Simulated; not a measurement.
# KMgF3, a composed functional: a self-consistent calculation at fixed positions

Program: an electronic-structure code (development build), plane waves with its own PAW datasets. The cell is strained, with displaced atoms. It was generated, and needn't be a real material.

## Input

Lengths are in Å, energies in eV and positions fractional. Keys for the starting density, mixing and convergence are left out.

```yaml
crystal:
  lattice:
    - [3.966245, -0.072361, 0.017221]
    - [-0.072361, 4.183829, 0.007211]
    - [0.017221, 0.007211, 3.857592]
  atoms:
    - { symbol: K, position: [0.522876, 0.487269, 0.514763] }
    - { symbol: Mg, position: [0.015104, 0.982019, 0.024495] }
    - { symbol: F, position: [0.477969, 0.979623, 0.990491] }
    - { symbol: F, position: [0.010588, 0.496708, 0.004262] }
    - { symbol: F, position: [0.983684, 0.008781, 0.472562] }
kpoints:
  mp_grid: { grid: [3, 3, 3], shift: [0, 0, 0] }
magnetization:
  spin_polarized: false
scf:
  occupations: { method: cold, width: 0.012 }
hamiltonian:
  pseudopotentials: { kind: paw }
  xc:
    exchange: pbe
    correlation: pbe
    exx: { coeff: 0.266, omega: 0.307 }
basis:
  ecutwfc: 420
```

## Result

The hybrid ran on the mesh above. Its free energy and density were then corrected to a 5×4×5 mesh, by adding the change that a PBE run showed between the two meshes.

- Free energy: -5895.0324 eV per cell, -1179.0065 eV per atom (its zero depends on the PAW datasets)
- Valence electrons: 40
- k-points at the start of the run: 14
- Spin: not polarised

Electrons near each atom are the smooth valence density's integral over a sphere (radii in Å: K 1.40, Mg 1.40, F 0.96). The spheres may overlap, only waves up to 11 Å⁻¹ are summed, and the values aren't ionic charges.

| Atom | Electrons |
|---|---|
| K 1 | 7.85 |
| Mg 2 | 10.31 |
| F 3 | 6.81 |
| F 4 | 6.78 |
| F 5 | 6.83 |

Long-wave Fourier components of the smooth valence density, as its integral over the cell times exp(-iG·r), in electrons:

| h k l | d, Å | Re | Im |
|---|---|---|---|
| 0 1 0 | 4.182 | 7.78 | 0.72 |
| 1 0 0 | 3.964 | 7.88 | -0.51 |
| 0 0 1 | 3.857 | 7.82 | -1.50 |
| 1 -1 0 | 2.929 | 6.12 | -1.28 |
| 0 1 1 | 2.841 | 6.24 | 0.05 |
| 0 1 -1 | 2.830 | 6.11 | 4.02 |
| 1 1 0 | 2.827 | 6.48 | -1.11 |
| 1 0 1 | 2.777 | 6.14 | -5.84 |
| 1 0 -1 | 2.752 | 6.16 | -0.08 |
| 1 -1 1 | 2.337 | -11.5 | -2.43 |
| 1 -1 -1 | 2.329 | -11.5 | 0.74 |
| 1 1 1 | 2.290 | -10.9 | -2.46 |
| 1 1 -1 | 2.271 | -11.1 | 0.69 |
| 0 2 0 | 2.091 | 21.5 | 2.62 |

This state isn't known to be the ground state.
